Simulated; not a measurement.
# AuLa, LDA with spin-orbit coupling: a self-consistent calculation at fixed positions

Program: an electronic-structure code (development build), plane waves with its own PAW datasets. The cell is a known structure type with other elements put in, at an estimated volume. It was generated, and needn't be a real material.

## Input

Lengths are in Å, energies in eV and positions fractional. Keys for the starting density, mixing and convergence are left out.

```yaml
crystal:
  lattice:
    - [0.0, 2.983747, 2.983747]
    - [2.983747, 0.0, 2.983747]
    - [2.983747, 2.983747, 0.0]
  atoms:
    - { symbol: Au, position: [0.5, 0.5, 0.5] }
    - { symbol: La, position: [0.0, 0.0, 0.0] }
kpoints:
  mp_grid: { grid: [5, 5, 5], shift: [0.0, 0.0, 0.0] }
magnetization:
  noncollinear: true
  spin_orbit: true
scf:
  occupations: { method: fermi_dirac }
hamiltonian:
  pseudopotentials: { kind: paw_fr }
  xc: lda
basis:
  ecutwfc: 420
```

## Result

- Free energy: -18983.5657 eV per cell, -9491.7828 eV per atom (its zero depends on the PAW datasets)
- Energy extrapolated to zero smearing: -18983.5231 eV per cell
- Valence electrons: 30
- k-points at the start of the run: 10
- Spin: spinor wavefunctions, with every site's spin moment under 0.01 μB

Electrons near each atom are the smooth valence density's integral over a sphere (radii in Å: Au 1.40, La 1.40). The spheres may overlap, only waves up to 11 Å⁻¹ are summed, and the values aren't ionic charges.

| Atom | Electrons |
|---|---|
| Au 1 | 18.02 |
| La 2 | 8.29 |

Long-wave Fourier components of the smooth valence density, as its integral over the cell times exp(-iG·r), in electrons:

| h k l | d, Å | Re | Im |
|---|---|---|---|
| 0 0 1 | 3.445 | -8.11 | 0.00 |
| 0 1 0 | 3.445 | -8.11 | 0.00 |
| 1 0 0 | 3.445 | -8.11 | 0.00 |
| 1 1 1 | 3.445 | -8.11 | 0.00 |
| 0 1 1 | 2.984 | 15.6 | 0.00 |
| 1 0 1 | 2.984 | 15.6 | 0.00 |
| 1 1 0 | 2.984 | 15.6 | 0.00 |
| 0 1 -1 | 2.110 | 9.34 | 0.00 |
| 1 0 -1 | 2.110 | 9.34 | 0.00 |
| 1 1 2 | 2.110 | 9.34 | 0.00 |
| 1 2 1 | 2.110 | 9.34 | 0.00 |
| 1 -1 0 | 2.110 | 9.34 | 0.00 |
| 2 1 1 | 2.110 | 9.34 | 0.00 |
| 0 1 2 | 1.799 | -4.82 | 0.00 |

This state isn't known to be the ground state.
